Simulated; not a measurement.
# Ga4CaMnO8, a composed functional: a self-consistent calculation at fixed positions

Program: an electronic-structure code (development build), plane waves with its own PAW datasets. The cell is a slab in vacuum. It was generated, and needn't be a real material.

## Input

Lengths are in Å, energies in eV and positions fractional. Keys for the starting density, mixing and convergence are left out.

```yaml
crystal:
  lattice:
    - [6.445138, 0.0, 0.0]
    - [-1.590739, -6.074193, 0.0]
    - [0.0, 0.0, 16.085238]
  atoms:
    - { symbol: Ga, position: [0.425238, 0.157356, 0.035207] }
    - { symbol: Ga, position: [0.360423, 0.042416, 0.203305] }
    - { symbol: Ga, position: [0.846489, 0.594662, 0.038636] }
    - { symbol: Ga, position: [0.923311, 0.615122, 0.211384] }
    - { symbol: Ca, position: [0.394312, 0.633035, 0.11343] }
    - { symbol: Mn, position: [0.8861, 0.12505, 0.132461] }
    - { symbol: O, position: [0.276412, 0.279588, 0.204439] }
    - { symbol: O, position: [0.413936, 0.970794, 0.115271] }
    - { symbol: O, position: [0.695629, 0.705114, 0.203752] }
    - { symbol: O, position: [0.028903, 0.564849, 0.121857] }
    - { symbol: O, position: [0.148643, 0.895354, 0.241624] }
    - { symbol: O, position: [0.611185, 0.380075, 0.063524] }
    - { symbol: O, position: [0.168935, 0.229217, 0.017344] }
    - { symbol: O, position: [0.789054, 0.82905, 0.032812] }
kpoints:
  mp_grid: { grid: [3, 3, 1], shift: [0.5, 0.5, 0.0] }
magnetization:
  spin_polarized: true
scf:
  occupations: { method: fermi_dirac, width: 0.0349 }
hamiltonian:
  pseudopotentials: { kind: paw }
  xc: { exchange: { b88: 0.36, pbe: 0.64 }, correlation: pbe }
basis:
  ecutwfc: 420
```

## Result

- Free energy: -25399.4555 eV per cell, -1814.2468 eV per atom (its zero depends on the PAW datasets)
- Energy extrapolated to zero smearing: -25399.4553 eV per cell
- Valence electrons: 125
- k-points at the start of the run: 5
- Spin: collinear
- Total spin moment of the cell: about 5.0 μB

Electrons near each atom are the smooth valence density's integral over a sphere (radii in Å: Ga 1.40, Ca 1.40, Mn 1.40, O 0.95). The spheres may overlap, only waves up to 11 Å⁻¹ are summed, and the values aren't ionic charges. The spin moments are the program's own, from other spheres that don't overlap.

| Atom | Electrons | Spin moment, μB |
|---|---|---|
| Ga 1 | 13.72 | 0.00 |
| Ga 2 | 15.31 | 0.00 |
| Ga 3 | 13.77 | 0.00 |
| Ga 4 | 13.51 | 0.00 |
| Ca 5 | 8.61 | 0.00 |
| Mn 6 | 13.40 | 4.35 |
| O 7 | 5.63 | -0.01 |
| O 8 | 6.07 | 0.01 |
| O 9 | 5.65 | 0.00 |
| O 10 | 5.87 | 0.01 |
| O 11 | 5.82 | 0.01 |
| O 12 | 5.85 | 0.01 |
| O 13 | 5.51 | 0.04 |
| O 14 | 5.73 | 0.02 |

Long-wave Fourier components of the smooth valence density, as its integral over the cell times exp(-iG·r), in electrons:

| h k l | d, Å | Re | Im |
|---|---|---|---|
| 0 0 1 | 16.085 | 78.4 | -77.3 |
| 0 0 2 | 8.043 | 1.26 | -72.1 |
| 1 0 0 | 6.235 | 3.84 | -0.51 |
| 0 1 0 | 6.074 | 4.76 | 0.31 |
| 1 0 1 | 5.813 | -6.14 | -0.01 |
| 1 0 -1 | 5.813 | 3.20 | 10.8 |
| 0 1 1 | 5.683 | 5.33 | -11.2 |
| 0 1 -1 | 5.683 | -5.75 | -0.01 |
| 0 0 3 | 5.362 | -17.8 | -19.6 |
| 1 -1 0 | 5.035 | 4.13 | -31.9 |
| 1 0 2 | 4.928 | -5.35 | 11.1 |
| 1 0 -2 | 4.928 | -10.7 | 12.0 |
| 0 1 2 | 4.847 | -7.86 | -13.6 |
| 0 1 -2 | 4.847 | -5.95 | -10.1 |

This state isn't known to be the ground state.
